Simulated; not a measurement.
# IrMg2, PBE: a self-consistent calculation at fixed positions

Program: an electronic-structure code (development build), plane waves with its own PAW datasets. The cell is a known structure type with other elements put in, then strained and with its atoms displaced. It was generated, and needn't be a real material.

## Input

Lengths are in Å, energies in eV and positions fractional. Keys for the starting density, mixing and convergence are left out.

```yaml
crystal:
  lattice:
    - [0.006206, 2.86459, 2.717897]
    - [2.785933, 0.034546, 2.689557]
    - [2.857495, 2.907812, -0.037016]
  atoms:
    - { symbol: Ir, position: [0.006854, 0.97947, 0.003586] }
    - { symbol: Mg, position: [0.293349, 0.203023, 0.246183] }
    - { symbol: Mg, position: [0.74974, 0.850384, 0.648226] }
kpoints:
  mp_grid: { grid: [6, 6, 6], shift: [0.5, 0.0, 0.0] }
magnetization:
  spin_polarized: false
scf:
  occupations: { method: fermi_dirac }
  lower_state_search: "off"
hamiltonian:
  pseudopotentials: { kind: paw }
  xc: pbe
basis:
  ecutwfc: 420
```

## Result

- Free energy: -15780.3607 eV per cell, -5260.1202 eV per atom (its zero depends on the PAW datasets)
- Energy extrapolated to zero smearing: -15780.3429 eV per cell
- Valence electrons: 37
- k-points at the start of the run: 108
- Spin: not polarised

Electrons near each atom are the smooth valence density's integral over a sphere (radii in Å: Ir 1.40, Mg 1.40). The spheres may overlap, only waves up to 11 Å⁻¹ are summed, and the values aren't ionic charges.

| Atom | Electrons |
|---|---|
| Ir 1 | 16.54 |
| Mg 2 | 9.94 |
| Mg 3 | 10.07 |

Long-wave Fourier components of the smooth valence density, as its integral over the cell times exp(-iG·r), in electrons:

| h k l | d, Å | Re | Im |
|---|---|---|---|
| 0 0 1 | 3.292 | 6.71 | -1.78 |
| 1 1 1 | 3.233 | 10.5 | 0.67 |
| 1 0 0 | 3.228 | 8.77 | -0.18 |
| 0 1 0 | 3.183 | 17.0 | 0.28 |
| 1 0 1 | 2.868 | -2.74 | -3.11 |
| 0 1 1 | 2.817 | -4.10 | -1.26 |
| 1 1 0 | 2.722 | -3.27 | 4.65 |
| 1 1 2 | 2.038 | 16.2 | 4.13 |
| 1 -1 0 | 1.983 | 15.0 | -0.63 |
| 1 0 -1 | 1.981 | 15.5 | -5.14 |
| 0 1 -1 | 1.977 | 12.7 | -3.07 |
| 2 1 1 | 1.972 | 16.8 | -1.09 |
| 1 2 1 | 1.935 | 15.2 | -0.36 |
| 1 0 2 | 1.736 | 10.3 | 3.19 |

This state isn't known to be the ground state.
